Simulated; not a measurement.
# W2Eu2O8, a composed functional: a self-consistent calculation at fixed positions

Program: an electronic-structure code (development build), plane waves with its own PAW datasets. The cell matches entry 1561850 of the Crystallography Open Database, at 1.043 times its volume per atom.

## Input

Lengths are in Å, energies in eV and positions fractional. Keys for the starting density, mixing and convergence are left out.

```yaml
crystal:
  lattice:
    - [-2.74546395, 2.74546395, 6.05903536]
    - [2.74546395, -2.74546395, 6.05903536]
    - [2.74546395, 2.74546395, -6.05903536]
  atoms:
    - { symbol: W, position: [0.375, 0.125, 0.25] }
    - { symbol: W, position: [0.625, 0.875, 0.75] }
    - { symbol: Eu, position: [0.875, 0.625, 0.25] }
    - { symbol: Eu, position: [0.125, 0.375, 0.75] }
    - { symbol: O, position: [0.2206, 0.346, 0.1532] }
    - { symbol: O, position: [0.846, 0.1928, 0.1254] }
    - { symbol: O, position: [0.6928, 0.0674, 0.3468] }
    - { symbol: O, position: [0.5674, 0.7206, 0.3746] }
    - { symbol: O, position: [0.7794, 0.654, 0.8468] }
    - { symbol: O, position: [0.154, 0.8072, 0.8746] }
    - { symbol: O, position: [0.3072, 0.9326, 0.6532] }
    - { symbol: O, position: [0.4326, 0.2794, 0.6254] }
kpoints:
  mp_grid: { grid: [4, 4, 5], shift: [0.5, 0.5, 0.5] }
magnetization:
  spin_polarized: false
scf:
  occupations: { method: gaussian, width: 0.1695 }
  lower_state_search: "off"
hamiltonian:
  pseudopotentials: { kind: paw }
  xc:
    exchange: { pbe: { weight: 1.0, kappa: 1.138, mu: 0.2239 } }
    correlation: lda
basis:
  ecutwfc: 420
```

## Result

- Free energy: -43285.6462 eV per cell, -3607.1372 eV per atom (its zero depends on the PAW datasets)
- Energy extrapolated to zero smearing: -43285.4579 eV per cell
- Valence electrons: 110
- k-points at the start of the run: 40
- Spin: not polarised

Electrons near each atom are the smooth valence density's integral over a sphere (radii in Å: W 1.40, Eu 1.40, O 0.95). The spheres may overlap, only waves up to 11 Å⁻¹ are summed, and the values aren't ionic charges.

| Atom | Electrons |
|---|---|
| W 1 | 13.84 |
| W 2 | 13.84 |
| Eu 3 | 14.69 |
| Eu 4 | 14.69 |
| O 5 | 5.80 |
| O 6 | 5.80 |
| O 7 | 5.80 |
| O 8 | 5.80 |
| O 9 | 5.80 |
| O 10 | 5.80 |
| O 11 | 5.80 |
| O 12 | 5.80 |

Long-wave Fourier components of the smooth valence density, as its integral over the cell times exp(-iG·r), in electrons:

| h k l | d, Å | Re | Im |
|---|---|---|---|
| 0 1 0 | 5.001 | 1.70 | 0.00 |
| 0 1 -1 | 5.001 | 1.70 | 0.00 |
| 1 0 0 | 5.001 | -1.70 | 0.00 |
| 1 0 -1 | 5.001 | 1.70 | 0.00 |
| 0 2 -1 | 3.269 | 37.6 | 0.00 |
| 1 1 0 | 3.269 | -37.6 | 0.00 |
| 1 1 -2 | 3.269 | 37.6 | 0.00 |
| 2 0 -1 | 3.269 | -37.6 | 0.00 |
| 1 2 -2 | 3.254 | 4.03 | 0.00 |
| 1 2 -1 | 3.254 | -4.03 | 0.00 |
| 2 1 -2 | 3.254 | -4.03 | 0.00 |
| 2 1 -1 | 3.254 | -4.03 | 0.00 |
| 2 2 -2 | 3.030 | -17.2 | 0.00 |
| 1 -1 1 | 2.745 | -11.2 | 0.00 |

A later search on this cell and these settings reached a state 11 meV per atom lower, so the state above isn't the ground state.
